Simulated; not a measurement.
# Ba2N6NaOs, r2SCAN with spin-orbit coupling: a self-consistent calculation at fixed positions

Program: an electronic-structure code (development build), plane waves with its own PAW datasets. The cell is a known structure type with other elements put in, at an estimated volume. It was generated, and needn't be a real material.

## Input

Lengths are in Å, energies in eV and positions fractional. Keys for the starting density, mixing and convergence are left out.

```yaml
crystal:
  lattice:
    - [0.0, 4.165001, 4.165001]
    - [4.165001, 0.0, 4.165001]
    - [4.165001, 4.165001, 0.0]
  atoms:
    - { symbol: Ba, position: [0.25, 0.25, 0.25] }
    - { symbol: Ba, position: [0.75, 0.75, 0.75] }
    - { symbol: "N", position: [0.7744, 0.2256, 0.2256] }
    - { symbol: "N", position: [0.2256, 0.7744, 0.2256] }
    - { symbol: "N", position: [0.2256, 0.7744, 0.7744] }
    - { symbol: "N", position: [0.7744, 0.2256, 0.7744] }
    - { symbol: "N", position: [0.2256, 0.2256, 0.7744] }
    - { symbol: "N", position: [0.7744, 0.7744, 0.2256] }
    - { symbol: Na, position: [0.5, 0.5, 0.5] }
    - { symbol: Os, position: [0.0, 0.0, 0.0] }
kpoints:
  mp_grid: { grid: [4, 4, 4], shift: [0.0, 0.0, 0.0] }
magnetization:
  noncollinear: true
  spin_orbit: true
scf:
  occupations: { method: fermi_dirac }
hamiltonian:
  pseudopotentials: { kind: paw_fr }
  xc: r2scan
basis:
  ecutwfc: 500
```

## Result

- Free energy: -27067.3397 eV per cell, -2706.7340 eV per atom (its zero depends on the PAW datasets)
- Energy extrapolated to zero smearing: -27067.1707 eV per cell
- Valence electrons: 75
- k-points at the start of the run: 8
- Spin: spinor wavefunctions, with every site's spin moment under 0.01 μB

Electrons near each atom are the smooth valence density's integral over a sphere (radii in Å: Ba 1.40, N 1.02, Na 1.40, Os 1.40). The spheres may overlap, only waves up to 11 Å⁻¹ are summed, and the values aren't ionic charges.

| Atom | Electrons |
|---|---|
| Ba 1 | 7.39 |
| Ba 2 | 7.39 |
| N 3 | 4.78 |
| N 4 | 4.78 |
| N 5 | 4.78 |
| N 6 | 4.78 |
| N 7 | 4.78 |
| N 8 | 4.78 |
| Na 9 | 8.77 |
| Os 10 | 16.50 |

Long-wave Fourier components of the smooth valence density, as its integral over the cell times exp(-iG·r), in electrons:

| h k l | d, Å | Re | Im |
|---|---|---|---|
| 0 0 1 | 4.809 | 8.42 | 0.00 |
| 0 1 0 | 4.809 | 8.42 | 0.00 |
| 1 0 0 | 4.809 | 8.42 | 0.00 |
| 1 1 1 | 4.809 | 8.42 | 0.00 |
| 0 1 1 | 4.165 | 16.7 | 0.00 |
| 1 0 1 | 4.165 | 16.7 | 0.00 |
| 1 1 0 | 4.165 | 16.7 | 0.00 |
| 1 2 1 | 2.945 | 15.8 | 0.00 |
| 2 1 1 | 2.945 | 15.8 | 0.00 |
| 0 1 -1 | 2.945 | 15.8 | 0.00 |
| 1 0 -1 | 2.945 | 15.8 | 0.00 |
| 1 1 2 | 2.945 | 15.8 | 0.00 |
| 1 -1 0 | 2.945 | 15.8 | 0.00 |
| 0 1 2 | 2.512 | 0.25 | 0.00 |

A later search on this cell and these settings reached a state 78 meV per atom lower, so the state above isn't the ground state.
